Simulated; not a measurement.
# SH2, a composed functional: a self-consistent calculation at fixed positions

Program: an electronic-structure code (development build), plane waves with its own PAW datasets. The system is an isolated atom, molecule or cluster in a periodic box.

## Input

Lengths are in Å, energies in eV and positions fractional. Keys for the starting density, mixing and convergence are left out.

```yaml
crystal:
  lattice:
    - [12.074889, 0.0, 0.0]
    - [0.0, 11.604978, 0.0]
    - [0.0, 0.0, 11.844344]
  atoms:
    - { symbol: S, position: [0.451251857, 0.459608674, 0.533483849] }
    - { symbol: H, position: [0.441722362, 0.540391326, 0.450320278] }
    - { symbol: H, position: [0.558277638, 0.471779544, 0.549679722] }
kpoints:
  mp_grid: { grid: [1, 1, 1], shift: [0.0, 0.0, 0.0] }
magnetization:
  spin_polarized: false
scf:
  occupations: { method: fermi_dirac }
  lower_state_search: "off"
hamiltonian:
  pseudopotentials: { kind: paw }
  xc: { exchange: { slater: 0.45, rpbe: 0.55 }, correlation: pbe }
basis:
  ecutwfc: 420
```

## Result

- Free energy: -912.9003 eV per cell, -304.3001 eV per atom (its zero depends on the PAW datasets)
- Energy extrapolated to zero smearing: -912.9003 eV per cell
- Valence electrons: 8
- k-points at the start of the run: 1
- Spin: not polarised

Electrons near each atom are the smooth valence density's integral over a sphere (radii in Å: S 1.32, H 0.66). The spheres may overlap, only waves up to 11 Å⁻¹ are summed, and the values aren't ionic charges.

| Atom | Electrons |
|---|---|
| S 1 | 5.63 |
| H 2 | 0.72 |
| H 3 | 0.78 |

Long-wave Fourier components of the smooth valence density, as its integral over the cell times exp(-iG·r), in electrons:

| h k l | d, Å | Re | Im |
|---|---|---|---|
| 1 0 0 | 12.075 | -7.25 | -1.78 |
| 0 0 1 | 11.844 | -7.38 | 1.23 |
| 0 1 0 | 11.605 | -7.34 | -1.41 |
| 1 0 1 | 8.456 | 6.90 | 0.54 |
| 1 0 -1 | 8.456 | 6.50 | 2.74 |
| 1 1 0 | 8.367 | 6.37 | 2.89 |
| 1 -1 0 | 8.367 | 6.96 | 0.35 |
| 0 1 1 | 8.289 | 7.11 | 0.17 |
| 0 1 -1 | 8.289 | 6.45 | 2.44 |
| 1 1 1 | 6.834 | -6.36 | -1.73 |
| 1 1 -1 | 6.834 | -5.40 | -3.61 |
| 1 -1 1 | 6.834 | -6.31 | 0.79 |
| 1 -1 -1 | 6.834 | -6.55 | -1.40 |
| 2 0 0 | 6.037 | 5.35 | 2.90 |

This state isn't known to be the ground state.
